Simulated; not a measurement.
# Li4H8W2, r2SCAN: a self-consistent calculation at fixed positions

Program: an electronic-structure code (development build), plane waves with its own PAW datasets. The cell is a known structure type with other elements put in, at an estimated volume. It was generated, and needn't be a real material.

## Input

Lengths are in Å, energies in eV and positions fractional. Keys for the starting density, mixing and convergence are left out.

```yaml
crystal:
  lattice:
    - [4.694598, 2.865953, 0.0]
    - [4.694598, -2.865953, 0.0]
    - [0.048664, 0.0, -4.807465]
  atoms:
    - { symbol: Li, position: [0.652, 0.946, 0.754] }
    - { symbol: Li, position: [0.054, 0.348, 0.746] }
    - { symbol: Li, position: [0.348, 0.054, 0.246] }
    - { symbol: Li, position: [0.946, 0.652, 0.254] }
    - { symbol: H, position: [0.2683, 0.9843, 0.8779] }
    - { symbol: H, position: [0.0157, 0.7317, 0.6221] }
    - { symbol: H, position: [0.7317, 0.0157, 0.1221] }
    - { symbol: H, position: [0.9843, 0.2683, 0.3779] }
    - { symbol: W, position: [0.32837, 0.67163, 0.75] }
    - { symbol: W, position: [0.67163, 0.32837, 0.25] }
    - { symbol: H, position: [0.4929, 0.2925, 0.5585] }
    - { symbol: H, position: [0.7075, 0.5071, 0.9415] }
    - { symbol: H, position: [0.5071, 0.7075, 0.4415] }
    - { symbol: H, position: [0.2925, 0.4929, 0.0585] }
kpoints:
  mp_grid: { grid: [4, 4, 4], shift: [0.0, 0.0, 0.0] }
magnetization:
  spin_polarized: false
scf:
  occupations: { method: tetrahedron }
  lower_state_search: "off"
hamiltonian:
  pseudopotentials: { kind: paw }
  xc: r2scan
basis:
  ecutwfc: 500
```

## Result

- Free energy: -21742.0750 eV per cell, -1553.0054 eV per atom (its zero depends on the PAW datasets)
- Valence electrons: 48
- k-points at the start of the run: 24
- Spin: not polarised

Electrons near each atom are the smooth valence density's integral over a sphere (radii in Å: Li 1.40, H 0.66, W 1.40). The spheres may overlap, only waves up to 11 Å⁻¹ are summed, and the values aren't ionic charges.

| Atom | Electrons |
|---|---|
| Li 1 | 2.79 |
| Li 2 | 2.79 |
| Li 3 | 2.79 |
| Li 4 | 2.79 |
| H 5 | 0.74 |
| H 6 | 0.74 |
| H 7 | 0.74 |
| H 8 | 0.74 |
| W 9 | 12.48 |
| W 10 | 12.48 |
| H 11 | 0.70 |
| H 12 | 0.70 |
| H 13 | 0.70 |
| H 14 | 0.70 |

Long-wave Fourier components of the smooth valence density, as its integral over the cell times exp(-iG·r), in electrons:

| h k l | d, Å | Re | Im |
|---|---|---|---|
| 0 1 0 | 4.892 | -9.03 | 0.00 |
| 1 0 0 | 4.892 | -9.03 | 0.00 |
| 1 1 0 | 4.694 | 14.4 | 0.00 |
| 0 1 1 | 3.438 | -13.2 | 0.00 |
| 1 0 1 | 3.438 | 13.2 | 0.00 |
| 0 1 -1 | 3.420 | 13.8 | 0.00 |
| 1 0 -1 | 3.420 | -13.8 | 0.00 |
| 1 -1 0 | 2.866 | -9.54 | 0.00 |
| 1 2 0 | 2.747 | -9.88 | 0.00 |
| 2 1 0 | 2.747 | -9.88 | 0.00 |
| 1 -1 1 | 2.462 | -13.4 | 0.00 |
| 1 -1 -1 | 2.462 | 13.4 | 0.00 |
| 0 2 0 | 2.446 | -4.31 | 0.00 |
| 2 0 0 | 2.446 | -4.31 | 0.00 |

This state isn't known to be the ground state.
